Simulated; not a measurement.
# Ge8Er4Ir4, PBE: a self-consistent calculation at fixed positions

Program: an electronic-structure code (development build), plane waves with its own PAW datasets. The cell is strained, with displaced atoms. It was generated, and needn't be a real material.

## Input

Lengths are in Å, energies in eV and positions fractional. Keys for the starting density, mixing and convergence are left out.

```yaml
crystal:
  lattice:
    - [-0.219666, -0.145565, 8.799676]
    - [4.182693, -0.002925, -0.10435]
    - [2.195673, 7.860592, -4.58219]
  atoms:
    - { symbol: Ge, position: [0.588841, 0.434971, 0.184818] }
    - { symbol: Ge, position: [0.421071, 0.601731, 0.827081] }
    - { symbol: Er, position: [0.705349, 0.811771, 0.434232] }
    - { symbol: Er, position: [0.277761, 0.209813, 0.56412] }
    - { symbol: Ge, position: [0.635326, 0.203841, 0.587663] }
    - { symbol: Ge, position: [0.066207, 0.776477, 0.412755] }
    - { symbol: Ge, position: [0.376494, 0.784734, 0.428054] }
    - { symbol: Ge, position: [0.948722, 0.212274, 0.593485] }
    - { symbol: Ir, position: [0.398902, 0.384108, 0.295352] }
    - { symbol: Ir, position: [0.078213, 0.671453, 0.697215] }
    - { symbol: Ir, position: [0.618369, 0.624543, 0.724089] }
    - { symbol: Ir, position: [0.904529, 0.344874, 0.281319] }
    - { symbol: Ge, position: [0.087014, 0.380562, 0.165864] }
    - { symbol: Ge, position: [0.939904, 0.55136, 0.880487] }
    - { symbol: Er, position: [0.280065, 0.017574, 0.002976] }
    - { symbol: Er, position: [0.743605, 0.982262, 0.002116] }
kpoints:
  mp_grid: { grid: [3, 5, 3], shift: [0.5, 0.0, 0.5] }
magnetization:
  spin_polarized: false
scf:
  occupations: { method: fermi_dirac }
  lower_state_search: "off"
hamiltonian:
  pseudopotentials: { kind: paw }
  xc: pbe
basis:
  ecutwfc: 420
```

## Result

- Free energy: -130453.8097 eV per cell, -8153.3631 eV per atom (its zero depends on the PAW datasets)
- Energy extrapolated to zero smearing: -130452.7099 eV per cell
- Valence electrons: 268
- k-points at the start of the run: 23
- Spin: not polarised

Electrons near each atom are the smooth valence density's integral over a sphere (radii in Å: Ge 1.40, Er 1.40, Ir 1.40). The spheres may overlap, only waves up to 11 Å⁻¹ are summed, and the values aren't ionic charges.

| Atom | Electrons |
|---|---|
| Ge 1 | 13.32 |
| Ge 2 | 13.17 |
| Er 3 | 20.29 |
| Er 4 | 20.33 |
| Ge 5 | 13.49 |
| Ge 6 | 13.45 |
| Ge 7 | 13.53 |
| Ge 8 | 13.51 |
| Ir 9 | 16.42 |
| Ir 10 | 16.32 |
| Ir 11 | 16.36 |
| Ir 12 | 16.29 |
| Ge 13 | 13.51 |
| Ge 14 | 13.28 |
| Er 15 | 19.95 |
| Er 16 | 20.01 |

Long-wave Fourier components of the smooth valence density, as its integral over the cell times exp(-iG·r), in electrons:

| h k l | d, Å | Re | Im |
|---|---|---|---|
| 0 0 1 | 7.786 | -29.3 | -2.18 |
| 1 0 -1 | 7.765 | 1.69 | 2.42 |
| 1 0 0 | 7.546 | -4.10 | 0.88 |
| 1 0 -2 | 4.536 | 2.11 | 2.70 |
| 1 0 1 | 4.405 | 2.22 | 3.65 |
| 2 0 -1 | 4.394 | -20.7 | 7.92 |
| 0 1 0 | 4.039 | -14.6 | -1.01 |
| 0 1 1 | 4.033 | -18.9 | 1.59 |
| 0 0 2 | 3.893 | 16.2 | -0.09 |
| 2 0 -2 | 3.882 | -23.0 | 3.45 |
| 1 -1 -1 | 3.849 | -15.5 | 0.59 |
| 2 0 0 | 3.773 | -7.54 | -1.95 |
| 1 1 0 | 3.703 | -14.0 | -5.25 |
| 1 -1 -2 | 3.467 | 3.66 | 2.89 |

This state isn't known to be the ground state.
